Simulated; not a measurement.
# TiGa, r2SCAN: a self-consistent calculation at fixed positions

Program: an electronic-structure code (development build), plane waves with its own PAW datasets. The cell is a known structure type with other elements put in, then strained and with its atoms displaced. It was generated, and needn't be a real material.

## Input

Lengths are in Å, energies in eV and positions fractional. Keys for the starting density, mixing and convergence are left out.

```yaml
crystal:
  lattice:
    - [-0.026765, 2.566926, 2.720346]
    - [2.781017, -0.095054, 2.788636]
    - [2.623887, 2.478085, 0.062076]
  atoms:
    - { symbol: Ti, position: [0.066658, 0.999387, 0.967049] }
    - { symbol: Ga, position: [0.453034, 0.465946, 0.513133] }
kpoints:
  mp_grid: { grid: [6, 6, 6], shift: [0.0, 0.5, 0.0] }
magnetization:
  spin_polarized: false
scf:
  occupations: { method: fermi_dirac, width: 0.0108 }
  lower_state_search: "off"
hamiltonian:
  pseudopotentials: { kind: paw }
  xc: r2scan
basis:
  ecutwfc: 500
```

## Result

- Free energy: -6294.1895 eV per cell, -3147.0947 eV per atom (its zero depends on the PAW datasets)
- Energy extrapolated to zero smearing: -6294.1891 eV per cell
- Valence electrons: 25
- k-points at the start of the run: 108
- Spin: not polarised

Electrons near each atom are the smooth valence density's integral over a sphere (radii in Å: Ti 1.40, Ga 1.40). The spheres may overlap, only waves up to 11 Å⁻¹ are summed, and the values aren't ionic charges.

| Atom | Electrons |
|---|---|
| Ti 1 | 10.78 |
| Ga 2 | 12.36 |

Long-wave Fourier components of the smooth valence density, as the integral over the cell of the density times exp(-iG·r), in electrons:

| h k l | d, Å | Re | Im |
|---|---|---|---|
| 0 1 0 | 3.201 | -1.61 | -1.98 |
| 1 0 0 | 3.100 | -2.10 | -5.76 |
| 1 1 1 | 3.049 | -1.21 | -5.36 |
| 0 0 1 | 2.961 | -2.03 | 2.23 |
| 1 1 0 | 2.721 | 13.5 | 1.54 |
| 0 1 1 | 2.708 | 15.0 | 2.51 |
| 1 0 1 | 2.565 | 14.1 | 0.45 |
| 1 2 1 | 1.967 | 10.1 | 3.11 |
| 1 -1 0 | 1.931 | 10.9 | -1.36 |
| 1 0 -1 | 1.875 | 9.74 | -0.19 |
| 2 1 1 | 1.867 | 8.46 | 1.73 |
| 0 1 -1 | 1.867 | 10.5 | 1.01 |
| 1 1 2 | 1.801 | 10.2 | 2.15 |
| 0 2 1 | 1.681 | -1.84 | -1.22 |

This state isn't known to be the ground state.
